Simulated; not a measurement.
# FeGa8Rh2, r2SCAN: a self-consistent calculation at fixed positions

Program: an electronic-structure code (development build), plane waves with its own PAW datasets. The cell is a known structure type with other elements put in, at an estimated volume. It was generated, and needn't be a real material.

## Input

Lengths are in Å, energies in eV and positions fractional. Keys for the starting density, mixing and convergence are left out.

```yaml
crystal:
  lattice:
    - [4.039715, 0.0, 0.0]
    - [0.0, 4.039715, 0.0]
    - [0.0, 0.0, 10.578836]
  atoms:
    - { symbol: Fe, position: [0.0, 0.0, 0.0] }
    - { symbol: Ga, position: [0.0, 0.5, 0.1085] }
    - { symbol: Ga, position: [0.5, 0.0, 0.1085] }
    - { symbol: Ga, position: [0.0, 0.5, 0.8915] }
    - { symbol: Ga, position: [0.5, 0.0, 0.8915] }
    - { symbol: Ga, position: [0.5, 0.5, 0.283] }
    - { symbol: Ga, position: [0.5, 0.5, 0.717] }
    - { symbol: Rh, position: [0.0, 0.0, 0.315] }
    - { symbol: Rh, position: [0.0, 0.0, 0.685] }
    - { symbol: Ga, position: [0.0, 0.5, 0.5] }
    - { symbol: Ga, position: [0.5, 0.0, 0.5] }
kpoints:
  mp_grid: { grid: [5, 5, 2], shift: [0.5, 0.5, 0.5] }
magnetization:
  spin_polarized: false
scf:
  occupations: { method: fermi_dirac }
  lower_state_search: "off"
hamiltonian:
  pseudopotentials: { kind: paw }
  xc: r2scan
basis:
  ecutwfc: 500
```

## Result

- Free energy: -47638.0281 eV per cell, -4330.7298 eV per atom (its zero depends on the PAW datasets)
- Energy extrapolated to zero smearing: -47637.9643 eV per cell
- Valence electrons: 154
- k-points at the start of the run: 6
- Spin: not polarised

Electrons near each atom are the smooth valence density's integral over a sphere (radii in Å: Fe 1.40, Ga 1.40, Rh 1.40). The spheres may overlap, only waves up to 11 Å⁻¹ are summed, and the values aren't ionic charges.

| Atom | Electrons |
|---|---|
| Fe 1 | 16.52 |
| Ga 2 | 12.34 |
| Ga 3 | 12.34 |
| Ga 4 | 12.34 |
| Ga 5 | 12.34 |
| Ga 6 | 11.92 |
| Ga 7 | 11.92 |
| Rh 8 | 16.00 |
| Rh 9 | 16.00 |
| Ga 10 | 11.84 |
| Ga 11 | 11.84 |

Long-wave Fourier components of the smooth valence density, as its integral over the cell times exp(-iG·r), in electrons:

| h k l | d, Å | Re | Im |
|---|---|---|---|
| 0 0 1 | 10.579 | 11.3 | 0.00 |
| 0 0 2 | 5.289 | 5.71 | 0.00 |
| 0 1 0 | 4.040 | 18.7 | 0.00 |
| 1 0 0 | 4.040 | 18.7 | 0.00 |
| 0 1 1 | 3.774 | 7.07 | 0.00 |
| 0 1 -1 | 3.774 | 7.07 | 0.00 |
| 1 0 1 | 3.774 | 7.07 | 0.00 |
| 1 0 -1 | 3.774 | 7.07 | 0.00 |
| 0 0 3 | 3.526 | 9.35 | 0.00 |
| 0 1 2 | 3.211 | 13.8 | 0.00 |
| 0 1 -2 | 3.211 | 13.8 | 0.00 |
| 1 0 2 | 3.211 | 13.8 | 0.00 |
| 1 0 -2 | 3.211 | 13.8 | 0.00 |
| 1 1 0 | 2.857 | -3.52 | 0.00 |

This state isn't known to be the ground state.
